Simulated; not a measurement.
# BPr2Cl2, PBE: a self-consistent calculation at fixed positions

Program: an electronic-structure code (development build), plane waves with its own PAW datasets. The cell is a known structure type with other elements put in, then strained and with its atoms displaced. It was generated, and needn't be a real material.

## Input

Lengths are in Å, energies in eV and positions fractional. Keys for the starting density, mixing and convergence are left out.

```yaml
crystal:
  lattice:
    - [-0.031003, 4.06712, -0.004822]
    - [4.206156, -0.031003, -0.09666]
    - [2.242686, 2.025796, -6.476277]
  atoms:
    - { symbol: B, position: [0.987536, 0.967727, 0.014691] }
    - { symbol: Pr, position: [0.332544, 0.344059, 0.316973] }
    - { symbol: Pr, position: [0.700789, 0.626256, 0.694726] }
    - { symbol: Cl, position: [0.131655, 0.157477, 0.724677] }
    - { symbol: Cl, position: [0.871629, 0.900425, 0.275683] }
kpoints:
  mp_grid: { grid: [5, 5, 3], shift: [0.0, 0.0, 0.0] }
magnetization:
  spin_polarized: false
scf:
  occupations: { method: fermi_dirac }
  lower_state_search: "off"
hamiltonian:
  pseudopotentials: { kind: paw }
  xc: pbe
basis:
  ecutwfc: 420
```

## Result

- Free energy: -16182.2599 eV per cell, -3236.4520 eV per atom (its zero depends on the PAW datasets)
- Energy extrapolated to zero smearing: -16181.8542 eV per cell
- Valence electrons: 43
- k-points at the start of the run: 38
- Spin: not polarised

Electrons near each atom are the smooth valence density's integral over a sphere (radii in Å: B 1.15, Pr 1.40, Cl 1.28). The spheres may overlap, only waves up to 11 Å⁻¹ are summed, and the values aren't ionic charges.

| Atom | Electrons |
|---|---|
| B 1 | 3.04 |
| Pr 2 | 10.54 |
| Pr 3 | 10.54 |
| Cl 4 | 6.52 |
| Cl 5 | 6.60 |

Long-wave Fourier components of the smooth valence density, as its integral over the cell times exp(-iG·r), in electrons:

| h k l | d, Å | Re | Im |
|---|---|---|---|
| 0 0 1 | 6.420 | -7.25 | 0.06 |
| 0 1 1 | 4.051 | -0.11 | -1.20 |
| 0 1 0 | 3.939 | -1.65 | -1.67 |
| 1 0 1 | 3.880 | -3.18 | 1.47 |
| 1 0 0 | 3.874 | 2.06 | 0.74 |
| 0 0 2 | 3.210 | -13.9 | 0.33 |
| 0 1 2 | 3.072 | 6.82 | 1.54 |
| 1 0 2 | 2.953 | 5.42 | -1.90 |
| 1 -1 0 | 2.945 | 18.1 | -1.14 |
| 1 0 -1 | 2.944 | 6.62 | -0.45 |
| 0 1 -1 | 2.930 | 6.14 | 2.86 |
| 1 1 1 | 2.901 | 18.2 | -1.48 |
| 1 -1 -1 | 2.708 | -5.77 | 0.73 |
| 1 1 2 | 2.678 | -3.25 | 0.69 |

This state isn't known to be the ground state.
